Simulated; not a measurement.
# Sc4Hg4, PBE: a self-consistent calculation at fixed positions

Program: an electronic-structure code (development build), plane waves with its own PAW datasets. The cell is strained, with displaced atoms. It was generated, and needn't be a real material.

## Input

Lengths are in Å, energies in eV and positions fractional. Keys for the starting density, mixing and convergence are left out.

```yaml
crystal:
  lattice:
    - [3.447555, -0.00247, -3.450227]
    - [-0.002943, 6.896201, 0.001997]
    - [3.447285, -0.000473, 3.449957]
  atoms:
    - { symbol: Sc, position: [0.000682, 0.220102, 0.567815] }
    - { symbol: Sc, position: [0.965032, 0.771614, 0.544008] }
    - { symbol: Sc, position: [0.475699, 0.254988, 0.975113] }
    - { symbol: Sc, position: [0.523814, 0.710098, 0.001935] }
    - { symbol: Hg, position: [0.950153, 0.029354, 0.100241] }
    - { symbol: Hg, position: [0.032487, 0.456861, 0.097337] }
    - { symbol: Hg, position: [0.557332, 0.998143, 0.474865] }
    - { symbol: Hg, position: [0.463968, 0.501674, 0.433536] }
kpoints:
  mp_grid: { grid: [4, 3, 4], shift: [0.0, 0.0, 0.0] }
magnetization:
  spin_polarized: false
scf:
  occupations: { method: methfessel_paxton, width: 0.2745 }
  lower_state_search: "off"
hamiltonian:
  pseudopotentials: { kind: paw }
  xc: pbe
basis:
  ecutwfc: 420
```

## Result

- Free energy: -63797.8780 eV per cell, -7974.7348 eV per atom (its zero depends on the PAW datasets)
- Energy extrapolated to zero smearing: -63797.8735 eV per cell
- Valence electrons: 124
- k-points at the start of the run: 26
- Spin: not polarised

Electrons near each atom are the smooth valence density's integral over a sphere (radii in Å: Sc 1.40, Hg 1.40). The spheres may overlap, only waves up to 11 Å⁻¹ are summed, and the values aren't ionic charges.

| Atom | Electrons |
|---|---|
| Sc 1 | 9.68 |
| Sc 2 | 9.58 |
| Sc 3 | 9.63 |
| Sc 4 | 9.55 |
| Hg 5 | 18.89 |
| Hg 6 | 18.86 |
| Hg 7 | 18.88 |
| Hg 8 | 18.85 |

Long-wave Fourier components of the smooth valence density, as its integral over the cell times exp(-iG·r), in electrons:

| h k l | d, Å | Re | Im |
|---|---|---|---|
| 0 1 0 | 6.896 | 0.76 | -8.01 |
| 1 0 0 | 4.878 | 0.32 | 5.68 |
| 0 0 1 | 4.877 | -3.57 | -21.4 |
| 1 -1 0 | 3.984 | 9.18 | 23.0 |
| 0 1 -1 | 3.982 | -4.09 | -10.7 |
| 0 1 1 | 3.982 | -7.06 | -2.23 |
| 1 1 0 | 3.980 | 1.10 | 9.41 |
| 1 0 -1 | 3.450 | 20.0 | 1.95 |
| 0 2 0 | 3.448 | 26.2 | -1.46 |
| 1 0 1 | 3.447 | 20.4 | -6.60 |
| 1 -1 -1 | 3.086 | -8.38 | 4.07 |
| 1 1 -1 | 3.085 | -2.44 | -3.48 |
| 1 -1 1 | 3.085 | 9.49 | 0.03 |
| 1 1 1 | 3.083 | 1.58 | -9.78 |

This state isn't known to be the ground state.
